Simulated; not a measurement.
# Tl2Br6, revPBE0: a self-consistent calculation at fixed positions

Program: an electronic-structure code (development build), plane waves with its own PAW datasets. The cell is a known structure type with other elements put in, then strained and with its atoms displaced. It was generated, and needn't be a real material.

## Input

Lengths are in Å, energies in eV and positions fractional. Keys for the starting density, mixing and convergence are left out.

```yaml
crystal:
  lattice:
    - [6.561036, -0.046816, 0.087656]
    - [3.32152, -6.05941, 0.073518]
    - [2.048084, 0.016789, -6.497612]
  atoms:
    - { symbol: Tl, position: [0.152259, 0.722156, 0.02602] }
    - { symbol: Tl, position: [0.850662, 0.287725, 0.982271] }
    - { symbol: Br, position: [0.224356, 0.92561, 0.730481] }
    - { symbol: Br, position: [0.763535, 0.01597, 0.208821] }
    - { symbol: Br, position: [0.906929, 0.664046, 0.781866] }
    - { symbol: Br, position: [0.41805, 0.685146, 0.254772] }
    - { symbol: Br, position: [0.018891, 0.392895, 0.288942] }
    - { symbol: Br, position: [0.575394, 0.353072, 0.753954] }
kpoints:
  mp_grid: { grid: [2, 2, 2], shift: [0, 0, 0] }
magnetization:
  spin_polarized: false
scf:
  occupations: { method: fermi_dirac, width: 0.0259 }
hamiltonian:
  pseudopotentials: { kind: paw }
  xc: revpbe0
basis:
  ecutwfc: 420
```

## Result

The hybrid ran on the mesh above. Its free energy and density were then corrected to a 3×3×3 mesh, by adding the change that a revPBE run showed between the two meshes.

- Free energy: -39636.9257 eV per cell, -4954.6157 eV per atom (its zero depends on the PAW datasets)
- Valence electrons: 68
- k-points at the start of the run: 8
- Spin: not polarised

Electrons near each atom are the smooth valence density's integral over a sphere (radii in Å: Tl 1.40, Br 1.40). The spheres may overlap, only waves up to 11 Å⁻¹ are summed, and the values aren't ionic charges.

| Atom | Electrons |
|---|---|
| Tl 1 | 11.40 |
| Tl 2 | 11.21 |
| Br 3 | 6.21 |
| Br 4 | 6.26 |
| Br 5 | 6.05 |
| Br 6 | 6.09 |
| Br 7 | 6.01 |
| Br 8 | 6.10 |

Long-wave Fourier components of the smooth valence density, as its integral over the cell times exp(-iG·r), in electrons:

| h k l | d, Å | Re | Im |
|---|---|---|---|
| 0 0 1 | 6.524 | 22.2 | -0.33 |
| 0 1 0 | 6.035 | -6.81 | 4.14 |
| 1 1 0 | 5.611 | 17.8 | -1.08 |
| 1 0 0 | 5.537 | 13.8 | 2.07 |
| 1 1 1 | 4.912 | 13.8 | 4.22 |
| 1 0 1 | 4.890 | 10.2 | 1.90 |
| 0 1 -1 | 4.452 | -3.81 | 1.06 |
| 0 1 1 | 4.409 | -1.45 | 0.96 |
| 1 1 -1 | 3.805 | 10.5 | 0.44 |
| 1 0 -1 | 3.769 | 9.95 | 2.77 |
| 1 2 0 | 3.413 | -7.41 | 2.54 |
| 1 -1 0 | 3.364 | -17.1 | -1.13 |
| 0 0 2 | 3.262 | -4.26 | 0.07 |
| 1 2 1 | 3.228 | 5.19 | 0.36 |

This state isn't known to be the ground state.
